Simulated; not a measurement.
# F3KMn, r2SCANh: a self-consistent calculation at fixed positions

Program: an electronic-structure code (development build), plane waves with its own PAW datasets. The cell matches entry 2102562 of the Crystallography Open Database, at 0.987 times its volume per atom.

## Input

Lengths are in Å, energies in eV and positions fractional. Keys for the starting density, mixing and convergence are left out.

```yaml
crystal:
  lattice:
    - [4.171275, 0.0, 0.0]
    - [0.0, 4.171275, 0.0]
    - [0.0, 0.0, 4.171275]
  atoms:
    - { symbol: F, position: [0.5, 0.0, 0.0], spin: 0.0 }
    - { symbol: F, position: [0.0, 0.5, 0.0], spin: 0.0 }
    - { symbol: F, position: [0.0, 0.0, 0.5], spin: 0.0 }
    - { symbol: K, position: [0.5, 0.5, 0.5], spin: 0.0 }
    - { symbol: Mn, position: [0.0, 0.0, 0.0], spin: 4.5 }
kpoints:
  mp_grid: { grid: [3, 3, 3], shift: [0, 0, 0] }
magnetization:
  spin_polarized: true
scf:
  occupations: { method: fermi_dirac }
hamiltonian:
  pseudopotentials: { kind: paw }
  xc: r2scanh
basis:
  ecutwfc: 500
```

## Result

The hybrid ran on the mesh above. Its free energy and density were then corrected to a 4×4×4 mesh, by adding the change that an r2SCAN run showed between the two meshes.

- Free energy: -7881.1765 eV per cell, -1576.2353 eV per atom (its zero depends on the PAW datasets)
- Valence electrons: 45
- k-points at the start of the run: 4
- Spin: collinear
- Total spin moment of the cell: about 5.0 μB

Electrons near each atom are the smooth valence density's integral over a sphere (radii in Å: F 0.96, K 1.40, Mn 1.40). The spheres may overlap, only waves up to 11 Å⁻¹ are summed, and the values aren't ionic charges. The spin moments are the program's own, from other spheres that don't overlap.

| Atom | Electrons | Spin moment, μB |
|---|---|---|
| F 1 | 6.77 | 0.07 |
| F 2 | 6.77 | 0.07 |
| F 3 | 6.77 | 0.07 |
| K 4 | 7.80 | 0.00 |
| Mn 5 | 14.24 | 4.25 |

Long-wave Fourier components of the smooth valence density, as its integral over the cell times exp(-iG·r), in electrons:

| h k l | d, Å | Re | Im |
|---|---|---|---|
| 0 0 1 | 4.171 | 11.9 | 0.00 |
| 0 1 0 | 4.171 | 11.9 | 0.00 |
| 1 0 0 | 4.171 | 11.9 | 0.00 |
| 0 1 1 | 2.950 | 9.69 | 0.00 |
| 0 1 -1 | 2.950 | 9.69 | 0.00 |
| 1 0 1 | 2.950 | 9.69 | 0.00 |
| 1 0 -1 | 2.950 | 9.69 | 0.00 |
| 1 1 0 | 2.950 | 9.69 | 0.00 |
| 1 -1 0 | 2.950 | 9.69 | 0.00 |
| 1 1 1 | 2.408 | -9.37 | 0.00 |
| 1 1 -1 | 2.408 | -9.37 | 0.00 |
| 1 -1 1 | 2.408 | -9.37 | 0.00 |
| 1 -1 -1 | 2.408 | -9.37 | 0.00 |
| 0 0 2 | 2.086 | 23.8 | 0.00 |

This state isn't known to be the ground state.
